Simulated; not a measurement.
# Rb4S4Mn2, r2SCAN +U: a self-consistent calculation at fixed positions

Program: an electronic-structure code (development build), plane waves with its own PAW datasets. The cell is a slab in vacuum. It was generated, and needn't be a real material.

## Input

Lengths are in Å, energies in eV and positions fractional. Keys for the starting density, mixing and convergence are left out.

```yaml
crystal:
  lattice:
    - [8.115952, 0.0, 0.0]
    - [0.63726, 9.644305, 0.0]
    - [0.0, 0.0, 14.558705]
  atoms:
    - { symbol: Rb, position: [0.538774, 0.854136, 0.197529] }
    - { symbol: Rb, position: [0.930536, 0.512955, 0.178499] }
    - { symbol: Rb, position: [0.976524, 0.108156, 0.222567] }
    - { symbol: Rb, position: [0.479245, 0.255898, 0.142206] }
    - { symbol: S, position: [0.814332, 0.2625, 0.016881] }
    - { symbol: S, position: [0.29333, 0.566886, 0.080351] }
    - { symbol: S, position: [0.273112, 0.025205, 0.044001] }
    - { symbol: S, position: [0.864813, 0.816724, 0.04944] }
    - { symbol: Mn, position: [0.149679, 0.804999, 0.116797], spin: 4.5 }
    - { symbol: Mn, position: [0.313545, 0.567224, 0.249198], spin: -4.5 }
kpoints:
  mp_grid: { grid: [3, 2, 1], shift: [0.0, 0.5, 0.0] }
magnetization:
  spin_polarized: true
scf:
  occupations: { method: fermi_dirac, width: 0.0202 }
hamiltonian:
  pseudopotentials: { kind: paw }
  xc: r2scan
  hubbard:
    projectors: all-electron-ortho-atomic
    sites: [{ species: Mn, l: d, u_eff: 2.36 }]
basis:
  ecutwfc: 500
```

## Result

- Free energy: -24542.8206 eV per cell, -2454.2821 eV per atom (its zero depends on the PAW datasets)
- Energy extrapolated to zero smearing: -24542.8202 eV per cell
- Valence electrons: 90
- k-points at the start of the run: 3
- Spin: collinear
- Total spin moment of the cell: about -2.0 μB

Electrons near each atom are the smooth valence density's integral over a sphere (radii in Å: Rb 1.40, S 1.32, Mn 1.40). The spheres may overlap, only waves up to 11 Å⁻¹ are summed, and the values aren't ionic charges. The spin moments are the program's own, from other spheres that don't overlap.

| Atom | Electrons | Spin moment, μB |
|---|---|---|
| Rb 1 | 7.45 | 0.01 |
| Rb 2 | 7.46 | 0.00 |
| Rb 3 | 7.44 | 0.01 |
| Rb 4 | 7.46 | 0.00 |
| S 5 | 4.94 | -0.91 |
| S 6 | 5.23 | -0.02 |
| S 7 | 5.07 | -0.33 |
| S 8 | 5.08 | -0.30 |
| Mn 9 | 13.76 | 4.42 |
| Mn 10 | 13.75 | -4.41 |

Long-wave Fourier components of the smooth valence density, as its integral over the cell times exp(-iG·r), in electrons:

| h k l | d, Å | Re | Im |
|---|---|---|---|
| 0 0 1 | 14.559 | 47.1 | -61.7 |
| 0 1 0 | 9.644 | -3.23 | 14.3 |
| 1 0 0 | 8.098 | 5.80 | -20.8 |
| 0 1 1 | 8.040 | 17.3 | 13.6 |
| 0 1 -1 | 8.040 | -6.83 | -0.14 |
| 0 0 2 | 7.279 | -14.3 | -46.1 |
| 1 0 1 | 7.077 | -10.9 | -8.67 |
| 1 0 -1 | 7.077 | 24.4 | -6.37 |
| 1 1 0 | 6.414 | 20.2 | 11.0 |
| 1 -1 0 | 6.010 | -11.4 | 3.68 |
| 1 1 1 | 5.869 | 18.2 | -8.85 |
| 1 1 -1 | 5.869 | 0.14 | 18.5 |
| 0 1 2 | 5.810 | 22.4 | -7.27 |
| 0 1 -2 | 5.810 | 0.82 | -0.97 |

This state isn't known to be the ground state.
